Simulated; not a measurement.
# Rb2NaCrF6, r2SCAN: a self-consistent calculation at fixed positions

Program: an electronic-structure code (development build), plane waves with its own PAW datasets. The cell is strained, with displaced atoms. It was generated, and needn't be a real material.

## Input

Lengths are in Å, energies in eV and positions fractional. Keys for the starting density, mixing and convergence are left out.

```yaml
crystal:
  lattice:
    - [-0.148503, 4.1263, 4.156971]
    - [3.977135, -0.14891, 4.157378]
    - [3.97037, 4.119942, -0.142145]
  atoms:
    - { symbol: Rb, position: [0.203318, 0.266685, 0.197374] }
    - { symbol: Rb, position: [0.774077, 0.714084, 0.748573] }
    - { symbol: Na, position: [0.504101, 0.538523, 0.440128] }
    - { symbol: Cr, position: [0.998665, 0.013236, 0.027152] }
    - { symbol: F, position: [0.731668, 0.277885, 0.243235] }
    - { symbol: F, position: [0.199693, 0.747335, 0.295448] }
    - { symbol: F, position: [0.194984, 0.740086, 0.808706] }
    - { symbol: F, position: [0.777372, 0.179631, 0.787458] }
    - { symbol: F, position: [0.255045, 0.196271, 0.775686] }
    - { symbol: F, position: [0.765996, 0.760921, 0.246733] }
kpoints:
  mp_grid: { grid: [4, 4, 4], shift: [0.0, 0.0, 0.5] }
magnetization:
  spin_polarized: false
scf:
  occupations: { method: gaussian, width: 0.1149 }
  lower_state_search: "off"
hamiltonian:
  pseudopotentials: { kind: paw }
  xc: r2scan
basis:
  ecutwfc: 500
```

## Result

- Free energy: -16294.9823 eV per cell, -1629.4982 eV per atom (its zero depends on the PAW datasets)
- Energy extrapolated to zero smearing: -16294.8910 eV per cell
- Valence electrons: 83
- k-points at the start of the run: 32
- Spin: not polarised

Electrons near each atom are the smooth valence density's integral over a sphere (radii in Å: Rb 1.40, Na 1.40, Cr 1.40, F 0.96). The spheres may overlap, only waves up to 11 Å⁻¹ are summed, and the values aren't ionic charges.

| Atom | Electrons |
|---|---|
| Rb 1 | 7.54 |
| Rb 2 | 7.51 |
| Na 3 | 9.07 |
| Cr 4 | 13.83 |
| F 5 | 6.78 |
| F 6 | 6.77 |
| F 7 | 6.74 |
| F 8 | 6.72 |
| F 9 | 6.75 |
| F 10 | 6.75 |

Long-wave Fourier components of the smooth valence density, as the integral over the cell of the density times exp(-iG·r), in electrons:

| h k l | d, Å | Re | Im |
|---|---|---|---|
| 1 0 0 | 4.861 | 11.6 | 1.06 |
| 0 1 0 | 4.855 | 5.53 | 1.89 |
| 0 0 1 | 4.843 | 9.58 | -4.88 |
| 1 1 1 | 4.629 | 2.33 | -4.28 |
| 1 1 0 | 4.224 | 18.4 | 0.70 |
| 1 0 1 | 4.193 | 20.1 | -0.33 |
| 0 1 1 | 4.044 | 18.9 | -1.16 |
| 0 1 -1 | 3.029 | 13.1 | -10.2 |
| 1 0 -1 | 2.974 | 12.8 | -2.38 |
| 1 -1 0 | 2.969 | 13.6 | -1.39 |
| 2 1 1 | 2.926 | 11.5 | 3.20 |
| 1 2 1 | 2.871 | 11.7 | 1.00 |
| 1 1 2 | 2.857 | 10.1 | 5.95 |
| 1 1 -1 | 2.576 | 2.94 | 5.23 |

This state isn't known to be the ground state. Spin polarisation was switched off, and a magnetic state may lie much lower.
